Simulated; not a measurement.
# Pd8Ga4, r2SCAN: a self-consistent calculation at fixed positions

Program: an electronic-structure code (development build), plane waves with its own PAW datasets. The cell matches entry 1522865 of the Crystallography Open Database, at 0.972 times its volume per atom.

## Input

Lengths are in Å, energies in eV and positions fractional. Keys for the starting density, mixing and convergence are left out.

```yaml
crystal:
  lattice:
    - [5.44169779, 0.0, 0.0]
    - [0.0, 4.02604403, 0.0]
    - [0.0, 0.0, 7.74102067]
  atoms:
    - { symbol: Pd, position: [0.04, 0.25, 0.21] }
    - { symbol: Pd, position: [0.46, 0.75, 0.71] }
    - { symbol: Pd, position: [0.54, 0.25, 0.29] }
    - { symbol: Pd, position: [0.96, 0.75, 0.79] }
    - { symbol: Pd, position: [0.17, 0.25, 0.57] }
    - { symbol: Pd, position: [0.33, 0.75, 0.07] }
    - { symbol: Pd, position: [0.67, 0.25, 0.93] }
    - { symbol: Pd, position: [0.83, 0.75, 0.43] }
    - { symbol: Ga, position: [0.71, 0.25, 0.61] }
    - { symbol: Ga, position: [0.79, 0.75, 0.11] }
    - { symbol: Ga, position: [0.21, 0.25, 0.89] }
    - { symbol: Ga, position: [0.29, 0.75, 0.39] }
kpoints:
  mp_grid: { grid: [4, 5, 3], shift: [0.5, 0.5, 0.0] }
magnetization:
  spin_polarized: false
scf:
  occupations: { method: gaussian, width: 0.0198 }
  lower_state_search: "off"
hamiltonian:
  pseudopotentials: { kind: paw }
  xc: r2scan
basis:
  ecutwfc: 500
```

## Result

- Free energy: -71054.6952 eV per cell, -5921.2246 eV per atom (its zero depends on the PAW datasets)
- Energy extrapolated to zero smearing: -71054.6940 eV per cell
- Valence electrons: 196
- k-points at the start of the run: 12
- Spin: not polarised

Electrons near each atom are the smooth valence density's integral over a sphere (radii in Å: Pd 1.40, Ga 1.40). The spheres may overlap, only waves up to 11 Å⁻¹ are summed, and the values aren't ionic charges.

| Atom | Electrons |
|---|---|
| Pd 1 | 17.48 |
| Pd 2 | 17.48 |
| Pd 3 | 17.48 |
| Pd 4 | 17.48 |
| Pd 5 | 17.56 |
| Pd 6 | 17.56 |
| Pd 7 | 17.56 |
| Pd 8 | 17.56 |
| Ga 9 | 12.40 |
| Ga 10 | 12.40 |
| Ga 11 | 12.40 |
| Ga 12 | 12.40 |

Long-wave Fourier components of the smooth valence density, as its integral over the cell times exp(-iG·r), in electrons:

| h k l | d, Å | Re | Im |
|---|---|---|---|
| 1 0 1 | 4.452 | -3.18 | 0.00 |
| 1 0 -1 | 4.452 | -3.18 | 0.00 |
| 0 0 2 | 3.870 | -5.46 | 0.00 |
| 0 1 1 | 3.572 | -3.39 | 0.00 |
| 0 1 -1 | 3.572 | 3.39 | 0.00 |
| 1 0 2 | 3.154 | -3.15 | 0.00 |
| 1 0 -2 | 3.154 | 3.15 | 0.00 |
| 1 1 1 | 2.986 | 6.98 | 0.00 |
| 1 1 -1 | 2.986 | 6.98 | 0.00 |
| 1 -1 1 | 2.986 | -6.98 | 0.00 |
| 1 -1 -1 | 2.986 | -6.98 | 0.00 |
| 2 0 0 | 2.721 | -15.5 | 0.00 |
| 2 0 1 | 2.567 | 5.90 | 0.00 |
| 2 0 -1 | 2.567 | -5.90 | 0.00 |

This state isn't known to be the ground state.
